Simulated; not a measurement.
# Er2RhNiO5, BLYP +U: a self-consistent calculation at fixed positions

Program: an electronic-structure code (development build), plane waves with its own PAW datasets. The cell is a known structure type with other elements put in, at an estimated volume. It was generated, and needn't be a real material.

## Input

Lengths are in Å, energies in eV and positions fractional. Keys for the starting density, mixing and convergence are left out.

```yaml
crystal:
  lattice:
    - [0.0, 5.42436871, 0.0]
    - [3.54776212, 0.0, 0.0]
    - [1.77388106, 2.71218385, -5.33769101]
  atoms:
    - { symbol: Er, position: [0.2027, 0.2027, 0.5946], spin: 3.0 }
    - { symbol: Er, position: [0.7973, 0.7973, 0.4054], spin: 3.0 }
    - { symbol: Rh, position: [0.5, 0.0, 0.0], spin: 1.0 }
    - { symbol: Ni, position: [0.0, 0.5, 0.0], spin: 2.0 }
    - { symbol: O, position: [0.3892, 0.6483, 0.7034] }
    - { symbol: O, position: [0.9074, 0.6483, 0.7034] }
    - { symbol: O, position: [0.6108, 0.3517, 0.2966] }
    - { symbol: O, position: [0.0926, 0.3517, 0.2966] }
    - { symbol: O, position: [0.0, 0.0, 0.0] }
kpoints:
  mp_grid: { grid: [4, 5, 4], shift: [0.0, 0.0, 0.5] }
magnetization:
  spin_polarized: true
scf:
  occupations: { method: fermi_dirac, width: 0.0402 }
hamiltonian:
  pseudopotentials: { kind: paw }
  xc: blyp
  hubbard:
    projectors: all-electron-ortho-atomic
    sites: [{ species: Ni, l: d, u_eff: 1.21 }]
basis:
  ecutwfc: 420
```

## Result

- Free energy: -39333.7216 eV per cell, -4370.4135 eV per atom (its zero depends on the PAW datasets)
- Energy extrapolated to zero smearing: -39333.7049 eV per cell
- Valence electrons: 109
- k-points at the start of the run: 40 (the crystal's symmetry wasn't imposed)
- Spin: collinear
- Total spin moment of the cell: about 10.2 μB

Electrons near each atom are the smooth valence density's integral over a sphere (radii in Å: Er 1.40, Rh 1.40, Ni 1.38, O 0.95). The spheres may overlap, only waves up to 11 Å⁻¹ are summed, and the values aren't ionic charges. The spin moments are the program's own, from other spheres that don't overlap.

| Atom | Electrons | Spin moment, μB |
|---|---|---|
| Er 1 | 20.39 | 2.90 |
| Er 2 | 20.39 | 2.90 |
| Rh 3 | 15.59 | 1.89 |
| Ni 4 | 18.83 | 1.24 |
| O 5 | 5.74 | 0.20 |
| O 6 | 5.74 | 0.20 |
| O 7 | 5.74 | 0.20 |
| O 8 | 5.74 | 0.20 |
| O 9 | 5.92 | 0.16 |

Eigenvalues of the Hubbard occupation matrices (spin up; spin down):

- Ni 4 3d: 0.81 0.98 0.99 1.00 1.00; 0.31 0.33 0.94 0.96 0.98

Long-wave Fourier components of the smooth valence density, as its integral over the cell times exp(-iG·r), in electrons:

| h k l | d, Å | Re | Im |
|---|---|---|---|
| 0 0 1 | 5.338 | -1.33 | 0.00 |
| 1 0 0 | 4.836 | 18.7 | 0.00 |
| 1 0 1 | 4.836 | 18.7 | 0.00 |
| 0 1 0 | 3.367 | -0.17 | 0.01 |
| 0 1 1 | 3.367 | -0.17 | 0.01 |
| 1 0 -1 | 2.975 | -16.1 | 0.00 |
| 1 0 2 | 2.975 | -16.1 | 0.00 |
| 1 1 1 | 2.969 | 8.25 | 0.01 |
| 1 -1 0 | 2.969 | 8.25 | -0.01 |
| 2 0 1 | 2.712 | 36.9 | 0.00 |
| 0 0 2 | 2.669 | 22.4 | 0.00 |
| 1 1 0 | 2.595 | -39.1 | -0.01 |
| 1 -1 -1 | 2.595 | -39.1 | 0.01 |
| 1 1 2 | 2.595 | -39.1 | -0.01 |

This state isn't known to be the ground state. An open f shell has many self-consistent states, and a run often ends in a higher one.
